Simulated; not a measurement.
# Cd4Hg4, r2SCAN: a self-consistent calculation at fixed positions

Program: an electronic-structure code (development build), plane waves with its own PAW datasets. The cell is a known structure type with other elements put in, at an estimated volume. It was generated, and needn't be a real material.

## Input

Lengths are in Å, energies in eV and positions fractional. Keys for the starting density, mixing and convergence are left out.

```yaml
crystal:
  lattice:
    - [7.18049, 0.0, 0.0]
    - [0.0, 6.600878, 0.0]
    - [0.0, 0.0, 3.738612]
  atoms:
    - { symbol: Cd, position: [0.175, 0.0, 0.25] }
    - { symbol: Cd, position: [0.825, 0.0, 0.75] }
    - { symbol: Cd, position: [0.675, 0.5, 0.75] }
    - { symbol: Cd, position: [0.325, 0.5, 0.25] }
    - { symbol: Hg, position: [0.62, 0.2, 0.25] }
    - { symbol: Hg, position: [0.38, 0.8, 0.75] }
    - { symbol: Hg, position: [0.12, 0.3, 0.75] }
    - { symbol: Hg, position: [0.88, 0.7, 0.25] }
kpoints:
  mp_grid: { grid: [3, 3, 5], shift: [0.5, 0.0, 0.0] }
magnetization:
  spin_polarized: false
scf:
  occupations: { method: fermi_dirac }
  lower_state_search: "off"
hamiltonian:
  pseudopotentials: { kind: paw }
  xc: r2scan
basis:
  ecutwfc: 500
```

## Result

- Free energy: -88382.6751 eV per cell, -11047.8344 eV per atom (its zero depends on the PAW datasets)
- Energy extrapolated to zero smearing: -88382.6168 eV per cell
- Valence electrons: 160
- k-points at the start of the run: 12
- Spin: not polarised

Electrons near each atom are the smooth valence density's integral over a sphere (radii in Å: Cd 1.40, Hg 1.40). The spheres may overlap, only waves up to 11 Å⁻¹ are summed, and the values aren't ionic charges.

| Atom | Electrons |
|---|---|
| Cd 1 | 18.87 |
| Cd 2 | 18.87 |
| Cd 3 | 18.87 |
| Cd 4 | 18.87 |
| Hg 5 | 18.73 |
| Hg 6 | 18.73 |
| Hg 7 | 18.73 |
| Hg 8 | 18.73 |

Long-wave Fourier components of the smooth valence density, as its integral over the cell times exp(-iG·r), in electrons:

| h k l | d, Å | Re | Im |
|---|---|---|---|
| 1 1 0 | 4.859 | 15.8 | 0.00 |
| 1 -1 0 | 4.859 | 15.8 | 0.00 |
| 2 0 0 | 3.590 | -31.6 | 0.00 |
| 1 0 1 | 3.316 | -14.0 | 0.00 |
| 1 0 -1 | 3.316 | 14.0 | 0.00 |
| 0 2 0 | 3.300 | 13.5 | 0.00 |
| 2 1 0 | 3.154 | -49.5 | 0.00 |
| 2 -1 0 | 3.154 | 49.5 | 0.00 |
| 1 2 0 | 2.999 | 20.1 | 0.00 |
| 1 -2 0 | 2.999 | -20.1 | 0.00 |
| 1 1 1 | 2.963 | 34.2 | 0.00 |
| 1 1 -1 | 2.963 | -34.2 | 0.00 |
| 1 -1 1 | 2.963 | -34.2 | 0.00 |
| 1 -1 -1 | 2.963 | 34.2 | 0.00 |

This state isn't known to be the ground state.
